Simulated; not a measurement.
# Ge2CaRu2, r2SCAN: a self-consistent calculation at fixed positions

Program: an electronic-structure code (development build), plane waves with its own PAW datasets. The cell is a known structure type with other elements put in, then strained and with its atoms displaced. It was generated, and needn't be a real material.

## Input

Lengths are in Å, energies in eV and positions fractional. Keys for the starting density, mixing and convergence are left out.

```yaml
crystal:
  lattice:
    - [-0.006161, 4.148813, 0.007475]
    - [4.14223, -0.006161, 0.002157]
    - [2.065255, 2.061694, -5.328326]
  atoms:
    - { symbol: Ge, position: [0.384713, 0.449378, 0.2464] }
    - { symbol: Ge, position: [0.577752, 0.562276, 0.772182] }
    - { symbol: Ca, position: [0.988464, 0.080403, 0.964319] }
    - { symbol: Ru, position: [0.744945, 0.274972, 0.52571] }
    - { symbol: Ru, position: [0.279375, 0.834259, 0.47899] }
kpoints:
  mp_grid: { grid: [5, 5, 4], shift: [0.0, 0.0, 0.0] }
magnetization:
  spin_polarized: false
scf:
  occupations: { method: methfessel_paxton, width: 0.1291 }
  lower_state_search: "off"
hamiltonian:
  pseudopotentials: { kind: paw }
  xc: r2scan
basis:
  ecutwfc: 500
```

## Result

- Free energy: -22209.9801 eV per cell, -4441.9960 eV per atom (its zero depends on the PAW datasets)
- Energy extrapolated to zero smearing: -22209.9802 eV per cell
- Valence electrons: 70
- k-points at the start of the run: 51
- Spin: not polarised

Electrons near each atom are the smooth valence density's integral over a sphere (radii in Å: Ge 1.40, Ca 1.40, Ru 1.40). The spheres may overlap, only waves up to 11 Å⁻¹ are summed, and the values aren't ionic charges.

| Atom | Electrons |
|---|---|
| Ge 1 | 13.37 |
| Ge 2 | 13.58 |
| Ca 3 | 8.46 |
| Ru 4 | 15.38 |
| Ru 5 | 15.22 |

Long-wave Fourier components of the smooth valence density, as its integral over the cell times exp(-iG·r), in electrons:

| h k l | d, Å | Re | Im |
|---|---|---|---|
| 0 0 1 | 5.333 | -17.1 | 2.07 |
| 1 0 0 | 3.871 | -13.8 | -1.41 |
| 0 1 0 | 3.863 | -10.6 | -3.98 |
| 1 0 1 | 3.862 | -8.39 | 1.24 |
| 0 1 1 | 3.860 | -3.53 | -0.69 |
| 1 -1 0 | 2.936 | 4.66 | 0.84 |
| 1 1 1 | 2.927 | 4.88 | 7.20 |
| 1 0 -1 | 2.704 | 18.4 | 0.54 |
| 0 1 -1 | 2.699 | 3.29 | -1.42 |
| 0 1 2 | 2.696 | 18.9 | -2.01 |
| 1 0 2 | 2.695 | 20.6 | 2.20 |
| 0 0 2 | 2.667 | 3.08 | 3.77 |
| 1 -1 -1 | 2.574 | 17.4 | 5.67 |
| 1 -1 1 | 2.570 | 24.6 | 8.03 |

This state isn't known to be the ground state.
